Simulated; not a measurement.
# La10, PBE: a self-consistent calculation at fixed positions

Program: an electronic-structure code (development build), plane waves with its own PAW datasets. The cell is a slab in vacuum. It was generated, and needn't be a real material.

## Input

Lengths are in Å, energies in eV and positions fractional. Keys for the starting density, mixing and convergence are left out.

```yaml
crystal:
  lattice:
    - [3.930574, 0.0, 0.0]
    - [-1.888414, 3.300911, 0.0]
    - [0.0, 0.0, 71.349139]
  atoms:
    - { symbol: La, position: [0.352457, 0.567285, 0.133166] }
    - { symbol: La, position: [0.462081, 0.45968, 0.305545] }
    - { symbol: La, position: [0.464568, 0.291233, 0.482521] }
    - { symbol: La, position: [0.613523, 0.234074, 0.658215] }
    - { symbol: La, position: [0.648375, 0.068552, 0.832638] }
    - { symbol: La, position: [0.679126, 0.292293, 0.044572] }
    - { symbol: La, position: [0.740682, 0.158838, 0.217989] }
    - { symbol: La, position: [0.768659, 0.02693, 0.394837] }
    - { symbol: La, position: [0.872459, 0.871733, 0.57063] }
    - { symbol: La, position: [0.91593, 0.80028, 0.745345] }
kpoints:
  mp_grid: { grid: [5, 5, 1], shift: [0.0, 0.0, 0.0] }
magnetization:
  spin_polarized: false
scf:
  occupations: { method: fermi_dirac }
  lower_state_search: "off"
hamiltonian:
  pseudopotentials: { kind: paw }
  xc: pbe
basis:
  ecutwfc: 420
```

## Result

- Free energy: -62487.7734 eV per cell, -6248.7773 eV per atom (its zero depends on the PAW datasets)
- Energy extrapolated to zero smearing: -62486.9166 eV per cell
- Valence electrons: 110
- k-points at the start of the run: 13
- Spin: not polarised

Electrons near each atom are the smooth valence density's integral over a sphere (radii in Å: La 1.40). The spheres may overlap, only waves up to 11 Å⁻¹ are summed, and the values aren't ionic charges.

| Atom | Electrons |
|---|---|
| La 1 | 8.15 |
| La 2 | 8.15 |
| La 3 | 8.15 |
| La 4 | 8.15 |
| La 5 | 8.15 |
| La 6 | 8.15 |
| La 7 | 8.15 |
| La 8 | 8.15 |
| La 9 | 8.15 |
| La 10 | 8.15 |

Long-wave Fourier components of the smooth valence density, as its integral over the cell times exp(-iG·r), in electrons:

| h k l | d, Å | Re | Im |
|---|---|---|---|
| 0 0 1 | 71.349 | -14.0 | -5.78 |
| 0 0 2 | 35.675 | -10.9 | -10.6 |
| 0 0 3 | 23.783 | -5.93 | -12.2 |
| 0 0 4 | 17.837 | -0.16 | -11.2 |
| 0 0 5 | 14.270 | 3.97 | -9.17 |
| 0 0 6 | 11.892 | 5.34 | -5.34 |
| 0 0 7 | 10.193 | 4.43 | -2.48 |
| 0 0 8 | 8.919 | -0.77 | -1.10 |
| 0 0 9 | 7.928 | -6.84 | -1.54 |
| 0 0 10 | 7.135 | -10.9 | -8.59 |
| 0 0 11 | 6.486 | -30.5 | -61.4 |
| 0 0 12 | 5.946 | 3.69 | 49.8 |
| 0 0 13 | 5.488 | -5.54 | 19.2 |
| 0 0 14 | 5.096 | -3.67 | 6.41 |

This state isn't known to be the ground state.
